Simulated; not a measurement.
# AlZr3, PBE: a self-consistent calculation at fixed positions

Program: an electronic-structure code (development build), plane waves with its own PAW datasets. The cell is strained, with displaced atoms. It was generated, and needn't be a real material.

## Input

Lengths are in Å, energies in eV and positions fractional. Keys for the starting density, mixing and convergence are left out.

```yaml
crystal:
  lattice:
    - [4.309359, 0.013232, 0.011213]
    - [0.013232, 4.383759, -0.217003]
    - [0.011213, -0.217003, 4.31043]
  atoms:
    - { symbol: Al, position: [0.012881, 0.996203, 0.972557] }
    - { symbol: Zr, position: [0.021433, 0.501325, 0.495856] }
    - { symbol: Zr, position: [0.49505, 0.005688, 0.5033] }
    - { symbol: Zr, position: [0.510464, 0.489553, 0.012644] }
kpoints:
  mp_grid: { grid: [4, 4, 4], shift: [0.0, 0.0, 0.5] }
magnetization:
  spin_polarized: false
scf:
  occupations: { method: fermi_dirac }
  lower_state_search: "off"
hamiltonian:
  pseudopotentials: { kind: paw }
  xc: pbe
basis:
  ecutwfc: 420
```

## Result

- Free energy: -13089.8970 eV per cell, -3272.4743 eV per atom (its zero depends on the PAW datasets)
- Energy extrapolated to zero smearing: -13089.8440 eV per cell
- Valence electrons: 39
- k-points at the start of the run: 32
- Spin: not polarised

Electrons near each atom are the smooth valence density's integral over a sphere (radii in Å: Al 1.40, Zr 1.40). The spheres may overlap, only waves up to 11 Å⁻¹ are summed, and the values aren't ionic charges.

| Atom | Electrons |
|---|---|
| Al 1 | 2.21 |
| Zr 2 | 10.20 |
| Zr 3 | 10.20 |
| Zr 4 | 10.20 |

Long-wave Fourier components of the smooth valence density, as its integral over the cell times exp(-iG·r), in electrons:

| h k l | d, Å | Re | Im |
|---|---|---|---|
| 0 1 0 | 4.367 | -6.92 | -0.75 |
| 1 0 0 | 4.309 | -6.95 | -0.97 |
| 0 0 1 | 4.294 | -6.94 | -0.44 |
| 0 1 -1 | 3.227 | -5.61 | -1.18 |
| 1 1 0 | 3.077 | -5.41 | 0.88 |
| 1 -1 0 | 3.058 | -5.44 | -0.51 |
| 1 0 1 | 3.050 | -5.32 | 1.65 |
| 1 0 -1 | 3.033 | -5.35 | 1.04 |
| 0 1 1 | 2.920 | -5.25 | 0.59 |
| 1 1 -1 | 2.584 | 14.7 | -0.41 |
| 1 -1 1 | 2.582 | 14.6 | -1.27 |
| 1 1 1 | 2.427 | 13.2 | -0.97 |
| 1 -1 -1 | 2.408 | 13.0 | -0.53 |
| 0 2 0 | 2.184 | 11.1 | 0.18 |

This state isn't known to be the ground state.
